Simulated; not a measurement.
# S4SnZr, a composed functional: a self-consistent calculation at fixed positions

Program: an electronic-structure code (development build), plane waves with its own PAW datasets. The cell is a known structure type with other elements put in, at an estimated volume. It was generated, and needn't be a real material.

## Input

Lengths are in Å, energies in eV and positions fractional. Keys for the starting density, mixing and convergence are left out.

```yaml
crystal:
  lattice:
    - [5.976438, 0.0, 0.0]
    - [0.0, 3.59468, 0.0]
    - [0.0, 0.0, 6.074412]
  atoms:
    - { symbol: S, position: [0.25, 0.0, 0.33] }
    - { symbol: S, position: [0.75, 0.0, 0.67] }
    - { symbol: Sn, position: [0.0, 0.0, 0.0] }
    - { symbol: S, position: [0.25, 0.5, 0.83] }
    - { symbol: S, position: [0.75, 0.5, 0.17] }
    - { symbol: Zr, position: [0.0, 0.5, 0.5] }
kpoints:
  mp_grid: { grid: [3, 5, 3], shift: [0.0, 0.0, 0.0] }
magnetization:
  spin_polarized: false
scf:
  occupations: { method: fermi_dirac }
  lower_state_search: "off"
hamiltonian:
  pseudopotentials: { kind: paw }
  xc: { exchange: r2scan, correlation: pbesol }
total_charge: -1
basis:
  ecutwfc: 500
```

## Result

- Free energy: -13882.2791 eV per cell, -2313.7132 eV per atom (its zero depends on the PAW datasets)
- Energy extrapolated to zero smearing: -13882.2495 eV per cell
- Valence electrons: 51
- k-points at the start of the run: 15
- Spin: not polarised

Electrons near each atom are the smooth valence density's integral over a sphere (radii in Å: S 1.32, Sn 1.40, Zr 1.40). The spheres may overlap, only waves up to 11 Å⁻¹ are summed, and the values aren't ionic charges.

| Atom | Electrons |
|---|---|
| S 1 | 5.56 |
| S 2 | 5.56 |
| Sn 3 | 12.42 |
| S 4 | 5.53 |
| S 5 | 5.53 |
| Zr 6 | 10.20 |

Long-wave Fourier components of the smooth valence density, as its integral over the cell times exp(-iG·r), in electrons:

| h k l | d, Å | Re | Im |
|---|---|---|---|
| 0 0 1 | 6.074 | 2.10 | 0.00 |
| 1 0 0 | 5.976 | 21.4 | 0.00 |
| 1 0 1 | 4.260 | 2.11 | 0.00 |
| 1 0 -1 | 4.260 | 2.17 | 0.00 |
| 0 1 0 | 3.595 | 2.19 | 0.00 |
| 0 1 1 | 3.094 | 8.95 | 0.00 |
| 0 1 -1 | 3.094 | 8.95 | 0.00 |
| 1 1 0 | 3.080 | 2.25 | 0.00 |
| 1 -1 0 | 3.080 | 2.25 | 0.00 |
| 0 0 2 | 3.037 | 8.25 | 0.00 |
| 2 0 0 | 2.988 | 3.33 | 0.00 |
| 1 1 1 | 2.747 | 4.73 | 0.00 |
| 1 1 -1 | 2.747 | 20.7 | 0.00 |
| 1 -1 1 | 2.747 | 4.73 | 0.00 |

This state isn't known to be the ground state.
